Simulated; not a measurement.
# Nd2Sb4Zr2, PBE: a self-consistent calculation at fixed positions

Program: an electronic-structure code (development build), plane waves with its own PAW datasets. The cell is disordered. It was generated, and needn't be a real material.

## Input

Lengths are in Å, energies in eV and positions fractional. Keys for the starting density, mixing and convergence are left out.

```yaml
crystal:
  lattice:
    - [5.357589, 1.077677, -0.473391]
    - [1.391919, 6.62078, 0.127194]
    - [1.04255, -1.105993, 6.141665]
  atoms:
    - { symbol: Nd, position: [0.116506, 0.828847, 0.289573] }
    - { symbol: Nd, position: [0.671957, 0.686879, 0.560474] }
    - { symbol: Sb, position: [0.002172, 0.156238, 0.702303] }
    - { symbol: Sb, position: [0.686088, 0.0483, 0.964534] }
    - { symbol: Sb, position: [0.667572, 0.670547, 0.041619] }
    - { symbol: Sb, position: [0.88995, 0.296895, 0.200693] }
    - { symbol: Zr, position: [0.217851, 0.566918, 0.802926] }
    - { symbol: Zr, position: [0.500325, 0.179823, 0.432688] }
kpoints:
  mp_grid: { grid: [4, 3, 3], shift: [0.0, 0.5, 0.5] }
magnetization:
  spin_polarized: false
scf:
  occupations: { method: fermi_dirac }
  lower_state_search: "off"
hamiltonian:
  pseudopotentials: { kind: paw }
  xc: pbe
basis:
  ecutwfc: 420
```

## Result

- Free energy: -48963.5597 eV per cell, -6120.4450 eV per atom (its zero depends on the PAW datasets)
- Energy extrapolated to zero smearing: -48962.9427 eV per cell
- Valence electrons: 112
- k-points at the start of the run: 19
- Spin: not polarised

Electrons near each atom are the smooth valence density's integral over a sphere (radii in Å: Nd 1.40, Sb 1.40, Zr 1.40). The spheres may overlap, only waves up to 11 Å⁻¹ are summed, and the values aren't ionic charges.

| Atom | Electrons |
|---|---|
| Nd 1 | 11.68 |
| Nd 2 | 11.68 |
| Sb 3 | 13.13 |
| Sb 4 | 13.32 |
| Sb 5 | 13.36 |
| Sb 6 | 13.33 |
| Zr 7 | 9.94 |
| Zr 8 | 9.95 |

Long-wave Fourier components of the smooth valence density, as its integral over the cell times exp(-iG·r), in electrons:

| h k l | d, Å | Re | Im |
|---|---|---|---|
| 0 0 1 | 6.252 | 5.98 | -1.98 |
| 0 1 0 | 6.158 | 5.81 | -0.04 |
| 1 0 0 | 5.023 | 6.31 | 22.6 |
| 1 1 0 | 4.991 | 5.03 | -7.13 |
| 0 1 -1 | 4.752 | -1.52 | 5.40 |
| 1 0 1 | 4.117 | 5.60 | 12.5 |
| 0 1 1 | 4.096 | -0.35 | 2.41 |
| 1 1 -1 | 3.944 | 4.03 | 7.05 |
| 1 1 1 | 3.858 | -4.88 | -1.39 |
| 1 0 -1 | 3.741 | -5.73 | 12.6 |
| 1 -1 0 | 3.300 | -0.15 | 13.6 |
| 1 2 0 | 3.272 | 6.52 | 3.97 |
| 0 0 2 | 3.126 | -0.56 | -4.24 |
| 1 -1 1 | 3.108 | -22.9 | 24.1 |

This state isn't known to be the ground state.
